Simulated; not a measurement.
# Cu2Rh4S8, a composed functional: a self-consistent calculation at fixed positions

Program: an electronic-structure code (development build), plane waves with its own PAW datasets. The cell is strained, with displaced atoms. It was generated, and needn't be a real material.

## Input

Lengths are in Å, energies in eV and positions fractional. Keys for the starting density, mixing and convergence are left out.

```yaml
crystal:
  lattice:
    - [-0.138887, 4.890339, 4.844823]
    - [4.976622, -0.123854, 4.82979]
    - [5.020085, 4.918769, -0.167317]
  atoms:
    - { symbol: Cu, position: [0.010517, 0.986267, 0.027118] }
    - { symbol: Cu, position: [0.255467, 0.248369, 0.23185] }
    - { symbol: Rh, position: [0.598004, 0.674391, 0.621688] }
    - { symbol: Rh, position: [0.129526, 0.607955, 0.633895] }
    - { symbol: Rh, position: [0.62601, 0.623271, 0.121334] }
    - { symbol: Rh, position: [0.610803, 0.122413, 0.613746] }
    - { symbol: S, position: [0.376486, 0.39438, 0.378423] }
    - { symbol: S, position: [0.380221, 0.875054, 0.877935] }
    - { symbol: S, position: [0.370411, 0.401826, 0.851899] }
    - { symbol: S, position: [0.844079, 0.383892, 0.880032] }
    - { symbol: S, position: [0.870343, 0.399836, 0.364145] }
    - { symbol: S, position: [0.886641, 0.868626, 0.852817] }
    - { symbol: S, position: [0.401122, 0.836568, 0.409756] }
    - { symbol: S, position: [0.871259, 0.833042, 0.398666] }
kpoints:
  mp_grid: { grid: [3, 3, 3], shift: [0.5, 0.0, 0.0] }
magnetization:
  spin_polarized: false
scf:
  occupations: { method: fermi_dirac }
  lower_state_search: "off"
hamiltonian:
  pseudopotentials: { kind: paw }
  xc: { exchange: { pbe: 0.25, rpw86: 0.75 }, correlation: pbesol }
basis:
  ecutwfc: 420
```

## Result

- Free energy: -46408.1650 eV per cell, -3314.8689 eV per atom (its zero depends on the PAW datasets)
- Energy extrapolated to zero smearing: -46408.0414 eV per cell
- Valence electrons: 154
- k-points at the start of the run: 14
- Spin: not polarised

Electrons near each atom are the smooth valence density's integral over a sphere (radii in Å: Cu 1.40, Rh 1.40, S 1.32). The spheres may overlap, only waves up to 11 Å⁻¹ are summed, and the values aren't ionic charges.

| Atom | Electrons |
|---|---|
| Cu 1 | 18.89 |
| Cu 2 | 18.73 |
| Rh 3 | 16.80 |
| Rh 4 | 16.40 |
| Rh 5 | 16.31 |
| Rh 6 | 16.16 |
| S 7 | 5.49 |
| S 8 | 5.55 |
| S 9 | 5.44 |
| S 10 | 5.35 |
| S 11 | 5.30 |
| S 12 | 5.34 |
| S 13 | 5.70 |
| S 14 | 5.58 |

Long-wave Fourier components of the smooth valence density, as its integral over the cell times exp(-iG·r), in electrons:

| h k l | d, Å | Re | Im |
|---|---|---|---|
| 0 0 1 | 5.848 | -3.60 | 2.37 |
| 1 0 0 | 5.799 | -7.96 | 0.38 |
| 0 1 0 | 5.779 | -4.25 | 9.84 |
| 1 1 1 | 5.589 | -1.11 | -9.03 |
| 0 1 1 | 5.064 | -4.55 | -3.01 |
| 1 0 1 | 4.964 | 6.65 | -5.10 |
| 1 1 0 | 4.917 | -4.16 | 0.64 |
| 1 0 -1 | 3.595 | 30.7 | 1.64 |
| 1 -1 0 | 3.581 | 29.9 | 2.95 |
| 0 1 -1 | 3.549 | 30.2 | -1.87 |
| 1 1 2 | 3.510 | 29.5 | -0.43 |
| 1 2 1 | 3.464 | 31.6 | 5.02 |
| 2 1 1 | 3.440 | 29.6 | 1.76 |
| 1 -1 -1 | 3.080 | 36.4 | 25.5 |

This state isn't known to be the ground state.
